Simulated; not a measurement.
# BiRbTe6, a composed functional: a self-consistent calculation at fixed positions

Program: an electronic-structure code (development build), plane waves with its own PAW datasets. The cell is a known structure type with other elements put in, at an estimated volume. It was generated, and needn't be a real material.

## Input

Lengths are in Å, energies in eV and positions fractional. Keys for the starting density, mixing and convergence are left out.

```yaml
crystal:
  lattice:
    - [4.787965, 2.76433, 3.265241]
    - [-4.787965, 2.76433, 3.265241]
    - [0.0, -5.528672, 3.265241]
  atoms:
    - { symbol: Bi, position: [0.0, 0.0, 0.0] }
    - { symbol: Rb, position: [0.5, 0.5, 0.5] }
    - { symbol: Te, position: [0.716, 0.789, 0.103] }
    - { symbol: Te, position: [0.103, 0.716, 0.789] }
    - { symbol: Te, position: [0.789, 0.103, 0.716] }
    - { symbol: Te, position: [0.284, 0.211, 0.897] }
    - { symbol: Te, position: [0.897, 0.284, 0.211] }
    - { symbol: Te, position: [0.211, 0.897, 0.284] }
kpoints:
  mp_grid: { grid: [3, 3, 3], shift: [0.5, 0.5, 0.5] }
magnetization:
  spin_polarized: false
scf:
  occupations: { method: fermi_dirac }
  lower_state_search: "off"
hamiltonian:
  pseudopotentials: { kind: paw }
  xc:
    exchange: { pbe: { weight: 1.0, kappa: 0.539, mu: 0.2028 } }
    correlation: pbe
basis:
  ecutwfc: 420
```

## Result

- Free energy: -57339.1677 eV per cell, -7167.3960 eV per atom (its zero depends on the PAW datasets)
- Energy extrapolated to zero smearing: -57339.0628 eV per cell
- Valence electrons: 120
- k-points at the start of the run: 6
- Spin: not polarised

Electrons near each atom are the smooth valence density's integral over a sphere (radii in Å: Bi 1.40, Rb 1.40, Te 1.40). The spheres may overlap, only waves up to 11 Å⁻¹ are summed, and the values aren't ionic charges.

| Atom | Electrons |
|---|---|
| Bi 1 | 14.49 |
| Rb 2 | 7.45 |
| Te 3 | 14.33 |
| Te 4 | 14.33 |
| Te 5 | 14.33 |
| Te 6 | 14.33 |
| Te 7 | 14.33 |
| Te 8 | 14.33 |

Long-wave Fourier components of the smooth valence density, as its integral over the cell times exp(-iG·r), in electrons:

| h k l | d, Å | Re | Im |
|---|---|---|---|
| 0 1 0 | 6.329 | 28.4 | 0.00 |
| 1 0 0 | 6.329 | 28.4 | 0.00 |
| 0 0 1 | 6.329 | 28.4 | 0.00 |
| 0 1 -1 | 4.788 | 11.1 | 0.00 |
| 1 0 -1 | 4.788 | 11.1 | 0.00 |
| 1 -1 0 | 4.788 | 11.1 | 0.00 |
| 0 1 1 | 4.217 | 20.8 | 0.00 |
| 1 0 1 | 4.217 | 20.8 | 0.00 |
| 1 1 0 | 4.217 | 20.8 | 0.00 |
| 1 1 -1 | 3.818 | 18.1 | 0.00 |
| 1 -1 -1 | 3.818 | 18.1 | 0.00 |
| 1 -1 1 | 3.818 | 18.1 | 0.00 |
| 1 1 1 | 3.265 | -42.8 | 0.00 |
| 0 2 0 | 3.165 | -17.2 | 0.00 |

This state isn't known to be the ground state.
